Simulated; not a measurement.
# W2SSe3, r2SCANh: a self-consistent calculation at fixed positions

Program: an electronic-structure code (development build), plane waves with its own PAW datasets. The cell is a crystal's, with a point defect. It was generated, and needn't be a real material.

## Input

Lengths are in Å, energies in eV and positions fractional. Keys for the starting density, mixing and convergence are left out.

```yaml
crystal:
  lattice:
    - [1.569008, 2.728742, -0.010947]
    - [-1.597489, 2.745186, 0.000722]
    - [-0.046003, -0.023271, 12.379945]
  atoms:
    - { symbol: W, position: [0.352764, 0.319596, 0.251129] }
    - { symbol: W, position: [0.641319, 0.682565, 0.750281] }
    - { symbol: S, position: [0.318839, 0.342178, 0.622557] }
    - { symbol: Se, position: [0.6646, 0.704012, 0.126497] }
    - { symbol: Se, position: [0.347247, 0.331533, 0.882264] }
    - { symbol: Se, position: [0.683232, 0.653558, 0.377821] }
kpoints:
  mp_grid: { grid: [4, 4, 1], shift: [0, 0, 0] }
magnetization:
  spin_polarized: false
scf:
  occupations: { method: fermi_dirac }
hamiltonian:
  pseudopotentials: { kind: paw }
  xc: r2scanh
basis:
  ecutwfc: 500
```

## Result

The hybrid ran on the mesh above. Its free energy and density were then corrected to a 7×6×2 mesh, by adding the change that an r2SCAN run showed between the two meshes.

- Free energy: -38133.4550 eV per cell, -6355.5758 eV per atom (its zero depends on the PAW datasets)
- Valence electrons: 82
- k-points at the start of the run: 10
- Spin: not polarised

Electrons near each atom are the smooth valence density's integral over a sphere (radii in Å: W 1.40, S 1.32, Se 1.40). The spheres may overlap, only waves up to 11 Å⁻¹ are summed, and the values aren't ionic charges.

| Atom | Electrons |
|---|---|
| W 1 | 13.07 |
| W 2 | 12.77 |
| S 3 | 5.55 |
| Se 4 | 15.63 |
| Se 5 | 15.48 |
| Se 6 | 15.57 |

Long-wave Fourier components of the smooth valence density, as its integral over the cell times exp(-iG·r), in electrons:

| h k l | d, Å | Re | Im |
|---|---|---|---|
| 0 0 1 | 12.380 | 7.02 | -7.46 |
| 0 0 2 | 6.190 | -21.9 | 9.61 |
| 0 0 3 | 4.127 | -5.75 | -5.23 |
| 0 0 4 | 3.095 | -20.6 | 2.74 |
| 0 1 0 | 2.753 | -20.7 | 7.50 |
| 1 1 0 | 2.737 | -24.0 | -5.23 |
| 1 0 0 | 2.728 | -24.3 | 7.60 |
| 0 1 1 | 2.690 | 7.50 | -2.36 |
| 0 1 -1 | 2.685 | -8.90 | -6.38 |
| 1 1 -1 | 2.675 | 3.86 | 1.43 |
| 1 1 1 | 2.670 | -10.7 | 11.3 |
| 1 0 -1 | 2.669 | -13.7 | -7.10 |
| 1 0 1 | 2.660 | 5.13 | -3.36 |
| 0 1 2 | 2.520 | 12.4 | -7.16 |

This state isn't known to be the ground state.
